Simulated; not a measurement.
# Mg2B8Re6, r2SCAN: a self-consistent calculation at fixed positions

Program: an electronic-structure code (development build), plane waves with its own PAW datasets. The cell is a known structure type with other elements put in, at an estimated volume. It was generated, and needn't be a real material.

## Input

Lengths are in Å, energies in eV and positions fractional. Keys for the starting density, mixing and convergence are left out.

```yaml
crystal:
  lattice:
    - [2.907568, 0.0, 0.0]
    - [1.453784, -5.918849, 0.0]
    - [0.0, 0.0, -9.740472]
  atoms:
    - { symbol: Mg, position: [0.5, 0.0, 0.0] }
    - { symbol: Mg, position: [0.5, 0.0, 0.5] }
    - { symbol: B, position: [0.156, 0.688, 0.891] }
    - { symbol: B, position: [0.844, 0.312, 0.391] }
    - { symbol: B, position: [0.844, 0.312, 0.109] }
    - { symbol: B, position: [0.156, 0.688, 0.609] }
    - { symbol: B, position: [0.377, 0.246, 0.75] }
    - { symbol: B, position: [0.623, 0.754, 0.25] }
    - { symbol: Re, position: [0.0149, 0.9702, 0.75] }
    - { symbol: Re, position: [0.9851, 0.0298, 0.25] }
    - { symbol: B, position: [0.655, 0.69, 0.75] }
    - { symbol: B, position: [0.345, 0.31, 0.25] }
    - { symbol: Re, position: [0.2002, 0.5996, 0.3927] }
    - { symbol: Re, position: [0.7998, 0.4004, 0.8927] }
    - { symbol: Re, position: [0.7998, 0.4004, 0.6073] }
    - { symbol: Re, position: [0.2002, 0.5996, 0.1073] }
kpoints:
  mp_grid: { grid: [6, 3, 2], shift: [0.5, 0.5, 0.0] }
magnetization:
  spin_polarized: false
scf:
  occupations: { method: fermi_dirac, width: 0.0898 }
  lower_state_search: "off"
hamiltonian:
  pseudopotentials: { kind: paw }
  xc: r2scan
basis:
  ecutwfc: 500
```

## Result

- Free energy: -70392.6066 eV per cell, -4399.5379 eV per atom (its zero depends on the PAW datasets)
- Energy extrapolated to zero smearing: -70392.5134 eV per cell
- Valence electrons: 134
- k-points at the start of the run: 18
- Spin: not polarised

Electrons near each atom are the smooth valence density's integral over a sphere (radii in Å: Mg 1.40, B 1.15, Re 1.40). The spheres may overlap, only waves up to 11 Å⁻¹ are summed, and the values aren't ionic charges.

| Atom | Electrons |
|---|---|
| Mg 1 | 9.28 |
| Mg 2 | 9.28 |
| B 3 | 3.26 |
| B 4 | 3.26 |
| B 5 | 3.26 |
| B 6 | 3.26 |
| B 7 | 3.43 |
| B 8 | 3.43 |
| Re 9 | 14.28 |
| Re 10 | 14.28 |
| B 11 | 3.35 |
| B 12 | 3.35 |
| Re 13 | 14.23 |
| Re 14 | 14.23 |
| Re 15 | 14.23 |
| Re 16 | 14.23 |

Long-wave Fourier components of the smooth valence density, as its integral over the cell times exp(-iG·r), in electrons:

| h k l | d, Å | Re | Im |
|---|---|---|---|
| 0 1 0 | 5.919 | -3.80 | 0.00 |
| 0 1 1 | 5.058 | 8.00 | 0.00 |
| 0 1 -1 | 5.058 | -8.00 | 0.00 |
| 0 0 2 | 4.870 | -3.32 | 0.00 |
| 0 1 2 | 3.761 | -10.7 | 0.00 |
| 0 1 -2 | 3.761 | -10.7 | 0.00 |
| 0 2 0 | 2.959 | 31.0 | 0.00 |
| 0 1 3 | 2.847 | 14.8 | 0.00 |
| 0 1 -3 | 2.847 | -14.8 | 0.00 |
| 0 2 1 | 2.832 | -20.0 | 0.00 |
| 0 2 -1 | 2.832 | 20.0 | 0.00 |
| 1 0 0 | 2.824 | 10.6 | 0.00 |
| 1 1 0 | 2.824 | 10.6 | 0.00 |
| 1 0 1 | 2.712 | -13.8 | 0.00 |

This state isn't known to be the ground state.
